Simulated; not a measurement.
# O2KHg4Sr4, a composed functional: a self-consistent calculation at fixed positions

Program: an electronic-structure code (development build), plane waves with its own PAW datasets. The cell is a stack of two films. It was generated, and needn't be a real material.

## Input

Lengths are in Å, energies in eV and positions fractional. Keys for the starting density, mixing and convergence are left out.

```yaml
crystal:
  lattice:
    - [4.04782, 0.011494, -0.023385]
    - [-0.011494, -4.051416, -0.015613]
    - [-0.114066, 0.076156, 19.680161]
  atoms:
    - { symbol: O, position: [0.529538, 0.547747, 0.11945] }
    - { symbol: O, position: [0.515026, 0.554942, 0.054109] }
    - { symbol: K, position: [0.995324, 0.056397, 0.089971] }
    - { symbol: Hg, position: [0.286171, 0.324675, 0.32903] }
    - { symbol: Hg, position: [0.289138, 0.290865, 0.527947] }
    - { symbol: Hg, position: [0.284367, 0.315115, 0.729747] }
    - { symbol: Hg, position: [0.250041, 0.312804, 0.924151] }
    - { symbol: Sr, position: [0.787502, 0.817777, 0.231866] }
    - { symbol: Sr, position: [0.736418, 0.787202, 0.430344] }
    - { symbol: Sr, position: [0.770516, 0.812492, 0.628242] }
    - { symbol: Sr, position: [0.801142, 0.823409, 0.825369] }
kpoints:
  mp_grid: { grid: [5, 5, 1], shift: [0.0, 0.5, 0.5] }
magnetization:
  spin_polarized: false
scf:
  occupations: { method: gaussian, width: 0.1507 }
  lower_state_search: "off"
hamiltonian:
  pseudopotentials: { kind: paw }
  xc:
    exchange: { pbe: { weight: 1.0, kappa: 0.784, mu: 0.2703 } }
    correlation: pbe
basis:
  ecutwfc: 420
```

## Result

- Free energy: -72560.3859 eV per cell, -6596.3987 eV per atom (its zero depends on the PAW datasets)
- Energy extrapolated to zero smearing: -72560.3408 eV per cell
- Valence electrons: 141
- k-points at the start of the run: 13
- Spin: not polarised

Electrons near each atom are the smooth valence density's integral over a sphere (radii in Å: O 0.95, K 1.40, Hg 1.40, Sr 1.40). The spheres may overlap, only waves up to 11 Å⁻¹ are summed, and the values aren't ionic charges.

| Atom | Electrons |
|---|---|
| O 1 | 5.91 |
| O 2 | 5.89 |
| K 3 | 7.85 |
| Hg 4 | 18.59 |
| Hg 5 | 18.59 |
| Hg 6 | 18.59 |
| Hg 7 | 18.51 |
| Sr 8 | 8.02 |
| Sr 9 | 8.02 |
| Sr 10 | 8.02 |
| Sr 11 | 8.02 |

Long-wave Fourier components of the smooth valence density, as its integral over the cell times exp(-iG·r), in electrons:

| h k l | d, Å | Re | Im |
|---|---|---|---|
| 0 0 1 | 19.679 | -6.42 | 5.84 |
| 0 0 2 | 9.839 | -0.05 | 6.27 |
| 0 0 3 | 6.560 | 3.45 | -1.40 |
| 0 0 4 | 4.920 | 2.36 | -9.76 |
| 0 1 0 | 4.051 | -17.6 | -32.8 |
| 1 0 0 | 4.048 | -10.7 | -34.3 |
| 0 1 -1 | 3.974 | -12.3 | 5.52 |
| 1 0 -1 | 3.974 | -7.63 | 2.87 |
| 0 1 1 | 3.962 | 8.55 | 4.57 |
| 1 0 1 | 3.955 | 14.5 | 6.90 |
| 0 0 5 | 3.936 | -34.5 | 23.0 |
| 1 0 -2 | 3.759 | -17.8 | -6.72 |
| 0 1 -2 | 3.756 | -14.4 | -0.75 |
| 0 1 2 | 3.736 | 10.3 | -9.59 |

This state isn't known to be the ground state.
